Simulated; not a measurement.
# Li4Tl2Mg2, a composed functional: a self-consistent calculation at fixed positions

Program: an electronic-structure code (development build), plane waves with its own PAW datasets. The cell is a known structure type with other elements put in, at an estimated volume, with no exact symmetry. It was generated, and needn't be a real material.

## Input

Lengths are in Å, energies in eV and positions fractional. Keys for the starting density, mixing and convergence are left out.

```yaml
crystal:
  lattice:
    - [-3.38857402, 6.92442311, 3.25346036]
    - [3.42397328, -0.06421138, 3.41728435]
    - [3.34355293, 3.43159702, 0.01620897]
  atoms:
    - { symbol: Li, position: [0.121255, 0.380049, 0.252727] }
    - { symbol: Li, position: [0.615814, 0.86123, 0.248989] }
    - { symbol: Li, position: [0.390646, 0.152112, 0.724502] }
    - { symbol: Li, position: [0.876004, 0.611395, 0.755137] }
    - { symbol: Tl, position: [0.236079, 0.751251, 0.51624] }
    - { symbol: Tl, position: [0.742868, 0.241695, 0.506826] }
    - { symbol: Mg, position: [0.004044, 0.02838, 0.973967] }
    - { symbol: Mg, position: [0.493409, 0.488994, 0.019581] }
kpoints:
  mp_grid: { grid: [1, 3, 3], shift: [0, 0, 0] }
magnetization:
  spin_polarized: false
scf:
  occupations: { method: fermi_dirac, width: 0.0115 }
hamiltonian:
  pseudopotentials: { kind: paw }
  xc: { preset: r2scan0, exx: 0.21 }
basis:
  ecutwfc: 500
```

## Result

The hybrid ran on the mesh above. Its free energy and density were then corrected to a 3×4×5 mesh, by adding the change that an r2SCAN run showed between the two meshes.

- Free energy: -27587.4875 eV per cell, -3448.4359 eV per atom (its zero depends on the PAW datasets)
- Valence electrons: 58
- k-points at the start of the run: 5
- Spin: not polarised

Electrons near each atom are the smooth valence density's integral over a sphere (radii in Å: Li 1.40, Tl 1.40, Mg 1.40). The spheres may overlap, only waves up to 11 Å⁻¹ are summed, and the values aren't ionic charges.

| Atom | Electrons |
|---|---|
| Li 1 | 2.70 |
| Li 2 | 2.67 |
| Li 3 | 2.71 |
| Li 4 | 2.69 |
| Tl 5 | 11.35 |
| Tl 6 | 11.34 |
| Mg 7 | 8.77 |
| Mg 8 | 8.78 |

Long-wave Fourier components of the smooth valence density, as its integral over the cell times exp(-iG·r), in electrons:

| h k l | d, Å | Re | Im |
|---|---|---|---|
| 1 0 0 | 7.774 | 0.27 | -0.47 |
| 1 0 1 | 4.144 | 0.16 | 2.02 |
| 0 1 0 | 4.132 | -0.17 | -2.17 |
| 0 1 1 | 4.083 | -0.76 | 0.49 |
| 1 -1 0 | 4.015 | -2.28 | 0.21 |
| 1 1 1 | 3.917 | -2.35 | -0.71 |
| 0 0 1 | 3.889 | -2.33 | 1.56 |
| 2 0 0 | 3.887 | -0.97 | -2.10 |
| 2 0 1 | 3.462 | 22.8 | 1.36 |
| 1 -1 -1 | 3.373 | 22.3 | 2.66 |
| 1 1 0 | 3.367 | 22.2 | 0.78 |
| 2 -1 0 | 3.185 | -1.30 | 0.67 |
| 2 1 1 | 3.108 | 0.89 | -0.61 |
| 1 0 -1 | 3.056 | -0.32 | -2.27 |

This state isn't known to be the ground state.
